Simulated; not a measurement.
# Hf4CuSn4, a composed functional: a self-consistent calculation at fixed positions

Program: an electronic-structure code (development build), plane waves with its own PAW datasets. The cell is a known structure type with other elements put in, at an estimated volume. It was generated, and needn't be a real material.

## Input

Lengths are in Å, energies in eV and positions fractional. Keys for the starting density, mixing and convergence are left out.

```yaml
crystal:
  lattice:
    - [0.0, 4.031227, 0.0]
    - [5.211041, -2.015613, 0.0]
    - [-2.042823, 2.015613, -8.74639]
  atoms:
    - { symbol: Hf, position: [0.10824, 0.83548, 0.619] }
    - { symbol: Hf, position: [0.89176, 0.16452, 0.381] }
    - { symbol: Hf, position: [0.75394, 0.34985, 0.84197] }
    - { symbol: Hf, position: [0.24606, 0.65015, 0.15803] }
    - { symbol: Cu, position: [0.0, 0.0, 0.0] }
    - { symbol: Sn, position: [0.384, 0.3815, 0.6135] }
    - { symbol: Sn, position: [0.616, 0.6185, 0.3865] }
    - { symbol: Sn, position: [0.4622, 0.7747, 0.8503] }
    - { symbol: Sn, position: [0.5378, 0.2253, 0.1497] }
kpoints:
  mp_grid: { grid: [5, 4, 2], shift: [0.5, 0.5, 0.0] }
magnetization:
  spin_polarized: false
scf:
  occupations: { method: fermi_dirac, width: 0.0478 }
  lower_state_search: "off"
hamiltonian:
  pseudopotentials: { kind: paw }
  xc: { exchange: r2scan, correlation: pbe }
basis:
  ecutwfc: 500
```

## Result

- Free energy: -93708.3530 eV per cell, -10412.0392 eV per atom (its zero depends on the PAW datasets)
- Energy extrapolated to zero smearing: -93708.3462 eV per cell
- Valence electrons: 179
- k-points at the start of the run: 20
- Spin: not polarised

Electrons near each atom are the smooth valence density's integral over a sphere (radii in Å: Hf 1.40, Cu 1.40, Sn 1.40). The spheres may overlap, only waves up to 11 Å⁻¹ are summed, and the values aren't ionic charges.

| Atom | Electrons |
|---|---|
| Hf 1 | 23.89 |
| Hf 2 | 23.89 |
| Hf 3 | 23.85 |
| Hf 4 | 23.85 |
| Cu 5 | 18.69 |
| Sn 6 | 12.74 |
| Sn 7 | 12.74 |
| Sn 8 | 12.68 |
| Sn 9 | 12.68 |

Long-wave Fourier components of the smooth valence density, as its integral over the cell times exp(-iG·r), in electrons:

| h k l | d, Å | Re | Im |
|---|---|---|---|
| 0 0 1 | 8.746 | 4.84 | 0.00 |
| 0 1 0 | 5.074 | 0.78 | 0.00 |
| 0 1 -1 | 4.899 | 4.64 | 0.00 |
| 0 0 2 | 4.373 | -0.63 | 0.00 |
| 0 1 1 | 4.011 | -2.39 | 0.00 |
| 0 1 -2 | 3.763 | -8.00 | 0.00 |
| 1 0 0 | 3.728 | 14.4 | 0.00 |
| 1 -1 1 | 3.728 | 14.4 | 0.00 |
| 1 0 1 | 3.602 | -9.97 | 0.00 |
| 1 -1 0 | 3.602 | -9.98 | 0.00 |
| 1 0 -1 | 3.280 | -1.38 | 0.00 |
| 1 -1 2 | 3.280 | -1.38 | 0.00 |
| 1 0 2 | 3.038 | -41.5 | 0.00 |
| 1 -1 -1 | 3.038 | -41.5 | 0.00 |

This state isn't known to be the ground state.
